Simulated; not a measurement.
# Zr2Au, r2SCAN: a self-consistent calculation at fixed positions

Program: an electronic-structure code (development build), plane waves with its own PAW datasets. The cell is a known structure type with other elements put in, at an estimated volume. It was generated, and needn't be a real material.

## Input

Lengths are in Å, energies in eV and positions fractional. Keys for the starting density, mixing and convergence are left out.

```yaml
crystal:
  lattice:
    - [0.0, 3.134, 0.0]
    - [3.134, 0.0, 0.0]
    - [1.567, 1.567, -5.628812]
  atoms:
    - { symbol: Zr, position: [0.34, 0.34, 0.32] }
    - { symbol: Zr, position: [0.66, 0.66, 0.68] }
    - { symbol: Au, position: [0.0, 0.0, 0.0] }
kpoints:
  mp_grid: { grid: [6, 6, 3], shift: [0.5, 0.5, 0.5] }
magnetization:
  spin_polarized: false
scf:
  occupations: { method: fermi_dirac, width: 0.0226 }
  lower_state_search: "off"
hamiltonian:
  pseudopotentials: { kind: paw }
  xc: r2scan
basis:
  ecutwfc: 500
```

## Result

- Free energy: -21554.3844 eV per cell, -7184.7948 eV per atom (its zero depends on the PAW datasets)
- Energy extrapolated to zero smearing: -21554.3826 eV per cell
- Valence electrons: 43
- k-points at the start of the run: 33
- Spin: not polarised

Electrons near each atom are the smooth valence density's integral over a sphere (radii in Å: Zr 1.40, Au 1.40). The spheres may overlap, only waves up to 11 Å⁻¹ are summed, and the values aren't ionic charges.

| Atom | Electrons |
|---|---|
| Zr 1 | 10.21 |
| Zr 2 | 10.21 |
| Au 3 | 18.20 |

Long-wave Fourier components of the smooth valence density, as its integral over the cell times exp(-iG·r), in electrons:

| h k l | d, Å | Re | Im |
|---|---|---|---|
| 0 0 1 | 5.629 | 8.17 | 0.00 |
| 0 1 0 | 3.019 | 5.45 | 0.00 |
| 0 1 1 | 3.019 | 5.45 | 0.00 |
| 1 0 0 | 3.019 | 5.45 | 0.00 |
| 1 0 1 | 3.019 | 5.45 | 0.00 |
| 0 0 2 | 2.814 | 4.18 | 0.00 |
| 0 1 2 | 2.405 | 17.8 | 0.00 |
| 0 1 -1 | 2.405 | 17.8 | 0.00 |
| 1 0 2 | 2.405 | 17.8 | 0.00 |
| 1 0 -1 | 2.405 | 17.8 | 0.00 |
| 1 1 1 | 2.216 | 15.9 | 0.00 |
| 1 -1 0 | 2.216 | 15.9 | 0.00 |
| 1 1 0 | 2.062 | 4.59 | 0.00 |
| 1 1 2 | 2.062 | 4.59 | 0.00 |

This state isn't known to be the ground state.
